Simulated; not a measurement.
# PtMnGa, LDA: a self-consistent calculation at fixed positions

Program: an electronic-structure code (development build), plane waves with its own PAW datasets. The cell is a known structure type with other elements put in, at an estimated volume. It was generated, and needn't be a real material.

## Input

Lengths are in Å, energies in eV and positions fractional. Keys for the starting density, mixing and convergence are left out.

```yaml
crystal:
  lattice:
    - [0.0, 2.86659, 2.86659]
    - [2.86659, 0.0, 2.86659]
    - [2.86659, 2.86659, 0.0]
  atoms:
    - { symbol: Pt, position: [0.25, 0.25, 0.25] }
    - { symbol: Mn, position: [0.0, 0.0, 0.0] }
    - { symbol: Ga, position: [0.5, 0.5, 0.5] }
kpoints:
  mp_grid: { grid: [5, 5, 5], shift: [0.0, 0.0, 0.0] }
magnetization:
  spin_polarized: false
scf:
  occupations: { method: fermi_dirac }
  lower_state_search: "off"
hamiltonian:
  pseudopotentials: { kind: paw }
  xc: lda
basis:
  ecutwfc: 420
```

## Result

- Free energy: -19793.0596 eV per cell, -6597.6865 eV per atom (its zero depends on the PAW datasets)
- Energy extrapolated to zero smearing: -19792.9708 eV per cell
- Valence electrons: 46
- k-points at the start of the run: 10
- Spin: not polarised

Electrons near each atom are the smooth valence density's integral over a sphere (radii in Å: Pt 1.40, Mn 1.40, Ga 1.40). The spheres may overlap, only waves up to 11 Å⁻¹ are summed, and the values aren't ionic charges.

| Atom | Electrons |
|---|---|
| Pt 1 | 17.36 |
| Mn 2 | 14.64 |
| Ga 3 | 12.47 |

Long-wave Fourier components of the smooth valence density, as the integral over the cell of the density times exp(-iG·r), in electrons:

| h k l | d, Å | Re | Im |
|---|---|---|---|
| 1 1 1 | 3.310 | 1.44 | 11.8 |
| 0 0 1 | 3.310 | 1.44 | -11.8 |
| 0 1 0 | 3.310 | 1.44 | -11.8 |
| 1 0 0 | 3.310 | 1.44 | -11.8 |
| 0 1 1 | 2.867 | 8.58 | 0.00 |
| 1 0 1 | 2.867 | 8.58 | 0.00 |
| 1 1 0 | 2.867 | 8.58 | 0.00 |
| 1 2 1 | 2.027 | 21.0 | 0.00 |
| 2 1 1 | 2.027 | 21.0 | 0.00 |
| 0 1 -1 | 2.027 | 21.0 | 0.00 |
| 1 0 -1 | 2.027 | 21.0 | 0.00 |
| 1 1 2 | 2.027 | 21.0 | 0.00 |
| 1 -1 0 | 2.027 | 21.0 | 0.00 |
| 0 2 1 | 1.729 | 0.21 | 4.66 |

This state isn't known to be the ground state. Spin polarisation was switched off, and a magnetic state may lie much lower.
